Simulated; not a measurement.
# C6ONH9, a composed functional: a self-consistent calculation at fixed positions

Program: an electronic-structure code (development build), plane waves with its own PAW datasets. The system is an isolated atom, molecule or cluster in a periodic box.

## Input

Lengths are in Å, energies in eV and positions fractional. Keys for the starting density, mixing and convergence are left out.

```yaml
crystal:
  lattice:
    - [13.023415, 0.0, 0.0]
    - [0.0, 14.998417, 0.0]
    - [0.0, 0.0, 15.28154]
  atoms:
    - { symbol: C, position: [0.434812908, 0.626893751, 0.547798473] }
    - { symbol: C, position: [0.510352643, 0.57054626, 0.595377898] }
    - { symbol: C, position: [0.514098877, 0.482531961, 0.58289452] }
    - { symbol: O, position: [0.584975752, 0.428690843, 0.632657367] }
    - { symbol: C, position: [0.523625678, 0.353267189, 0.656047571] }
    - { symbol: "N", position: [0.574052077, 0.608636214, 0.666276439] }
    - { symbol: C, position: [0.472632282, 0.628934327, 0.447157087] }
    - { symbol: C, position: [0.504128795, 0.627119013, 0.373913184] }
    - { symbol: H, position: [0.438631273, 0.691057757, 0.56251686] }
    - { symbol: H, position: [0.355793347, 0.601455676, 0.551554498] }
    - { symbol: H, position: [0.468881071, 0.453101674, 0.532026661] }
    - { symbol: H, position: [0.576708643, 0.308942243, 0.696781567] }
    - { symbol: H, position: [0.496403023, 0.316884432, 0.603038706] }
    - { symbol: H, position: [0.458523241, 0.37636926, 0.695391245] }
    - { symbol: H, position: [0.575832064, 0.679743515, 0.653982658] }
    - { symbol: H, position: [0.644206653, 0.585878074, 0.657871486] }
    - { symbol: H, position: [0.52233242, 0.627229242, 0.303218433] }
kpoints:
  mp_grid: { grid: [1, 1, 1], shift: [0.0, 0.0, 0.0] }
magnetization:
  spin_polarized: false
scf:
  occupations: { method: fermi_dirac, width: 0.0172 }
  lower_state_search: "off"
hamiltonian:
  pseudopotentials: { kind: paw }
  xc:
    exchange: { pbe: { weight: 1.0, kappa: 1.171, mu: 0.1302 } }
    correlation: pbesol
basis:
  ecutwfc: 420
```

## Result

- Free energy: -2563.4844 eV per cell, -150.7932 eV per atom (its zero depends on the PAW datasets)
- Energy extrapolated to zero smearing: -2563.4844 eV per cell
- Valence electrons: 44
- k-points at the start of the run: 1
- Spin: not polarised

Electrons near each atom are the smooth valence density's integral over a sphere (radii in Å: C 1.06, O 0.95, N 1.02, H 0.66). The spheres may overlap, only waves up to 11 Å⁻¹ are summed, and the values aren't ionic charges.

| Atom | Electrons |
|---|---|
| C 1 | 4.66 |
| C 2 | 4.74 |
| C 3 | 4.75 |
| O 4 | 5.89 |
| C 5 | 4.74 |
| N 6 | 5.38 |
| C 7 | 4.44 |
| C 8 | 4.51 |
| H 9 | 1.01 |
| H 10 | 0.85 |
| H 11 | 0.89 |
| H 12 | 0.82 |
| H 13 | 0.95 |
| H 14 | 0.88 |
| H 15 | 0.85 |
| H 16 | 1.02 |
| H 17 | 0.80 |

Long-wave Fourier components of the smooth valence density, as its integral over the cell times exp(-iG·r), in electrons:

| h k l | d, Å | Re | Im |
|---|---|---|---|
| 0 0 1 | 15.281 | -31.1 | 17.1 |
| 0 1 0 | 14.998 | -32.7 | 7.89 |
| 1 0 0 | 13.023 | -40.0 | 4.53 |
| 0 1 1 | 10.704 | 27.6 | -20.3 |
| 0 1 -1 | 10.704 | 19.1 | 6.05 |
| 1 0 1 | 9.912 | 23.1 | -16.4 |
| 1 0 -1 | 9.912 | 33.5 | 13.4 |
| 1 1 0 | 9.834 | 31.5 | -10.9 |
| 1 -1 0 | 9.834 | 27.7 | 3.17 |
| 1 1 1 | 8.269 | -23.5 | 19.7 |
| 1 1 -1 | 8.269 | -23.1 | -3.74 |
| 1 -1 1 | 8.269 | -10.8 | 6.40 |
| 1 -1 -1 | 8.269 | -27.6 | -16.1 |
| 0 0 2 | 7.641 | 4.37 | -20.3 |

This state isn't known to be the ground state.
